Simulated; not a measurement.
# Na8Co2O6, PBE: a self-consistent calculation at fixed positions

Program: an electronic-structure code (development build), plane waves with its own PAW datasets. The cell is strained, with displaced atoms. It was generated, and needn't be a real material.

## Input

Lengths are in Å, energies in eV and positions fractional. Keys for the starting density, mixing and convergence are left out.

```yaml
crystal:
  lattice:
    - [8.184163, -0.006968, 0.002858]
    - [-2.269423, 5.852389, -0.017921]
    - [0.005203, -2.896823, 5.024168]
  atoms:
    - { symbol: Na, position: [0.275482, 0.813564, 0.734348] }
    - { symbol: Na, position: [0.092857, 0.667258, 0.18899] }
    - { symbol: Na, position: [0.1915, 0.273348, 0.632134] }
    - { symbol: Co, position: [0.003414, 0.991891, 0.00734] }
    - { symbol: O, position: [0.865184, 0.682956, 0.996624] }
    - { symbol: O, position: [0.530029, 0.896446, 0.558106] }
    - { symbol: O, position: [0.074164, 0.308828, 0.294769] }
    - { symbol: Na, position: [0.803437, 0.811483, 0.383122] }
    - { symbol: Na, position: [0.604804, 0.654432, 0.780066] }
    - { symbol: Na, position: [0.369654, 0.452928, 0.207865] }
    - { symbol: Na, position: [0.686952, 0.287591, 0.959498] }
    - { symbol: O, position: [0.360391, 0.665769, 0.000966] }
    - { symbol: O, position: [0.044579, 0.902112, 0.645014] }
    - { symbol: O, position: [0.58427, 0.339124, 0.328315] }
    - { symbol: Na, position: [0.886944, 0.489057, 0.539089] }
    - { symbol: Co, position: [0.502803, 0.992475, 0.289294] }
kpoints:
  mp_grid: { grid: [3, 4, 4], shift: [0.5, 0.0, 0.5] }
magnetization:
  spin_polarized: false
scf:
  occupations: { method: fermi_dirac }
  lower_state_search: "off"
hamiltonian:
  pseudopotentials: { kind: paw }
  xc: pbe
basis:
  ecutwfc: 420
```

## Result

- Free energy: -25549.9377 eV per cell, -1596.8711 eV per atom (its zero depends on the PAW datasets)
- Energy extrapolated to zero smearing: -25549.6292 eV per cell
- Valence electrons: 142
- k-points at the start of the run: 24
- Spin: not polarised

Electrons near each atom are the smooth valence density's integral over a sphere (radii in Å: Na 1.40, Co 1.39, O 0.95). The spheres may overlap, only waves up to 11 Å⁻¹ are summed, and the values aren't ionic charges.

| Atom | Electrons |
|---|---|
| Na 1 | 8.44 |
| Na 2 | 8.43 |
| Na 3 | 8.44 |
| Co 4 | 17.35 |
| O 5 | 5.66 |
| O 6 | 5.55 |
| O 7 | 5.62 |
| Na 8 | 8.53 |
| Na 9 | 8.38 |
| Na 10 | 8.50 |
| Na 11 | 8.45 |
| O 12 | 5.63 |
| O 13 | 5.61 |
| O 14 | 5.58 |
| Na 15 | 8.52 |
| Co 16 | 16.94 |

Long-wave Fourier components of the smooth valence density, as its integral over the cell times exp(-iG·r), in electrons:

| h k l | d, Å | Re | Im |
|---|---|---|---|
| 1 0 0 | 7.467 | 2.33 | -0.96 |
| 1 -1 0 | 5.320 | 2.60 | -4.38 |
| 0 1 0 | 5.060 | 8.49 | 17.8 |
| 0 1 -1 | 5.048 | 10.3 | 5.66 |
| 0 0 1 | 5.016 | 4.18 | -14.1 |
| 1 -1 1 | 4.641 | 13.9 | 7.19 |
| 1 0 -1 | 4.623 | 7.15 | -9.48 |
| 2 -1 0 | 3.850 | 43.4 | -11.2 |
| 1 1 -1 | 3.837 | 11.6 | -6.52 |
| 1 0 1 | 3.818 | 9.98 | 6.80 |
| 2 0 0 | 3.734 | 22.7 | -6.68 |
| 1 1 0 | 3.566 | 0.09 | 0.95 |
| 2 -1 1 | 3.343 | 18.7 | -11.6 |
| 2 0 -1 | 3.339 | -2.47 | 23.2 |

This state isn't known to be the ground state.
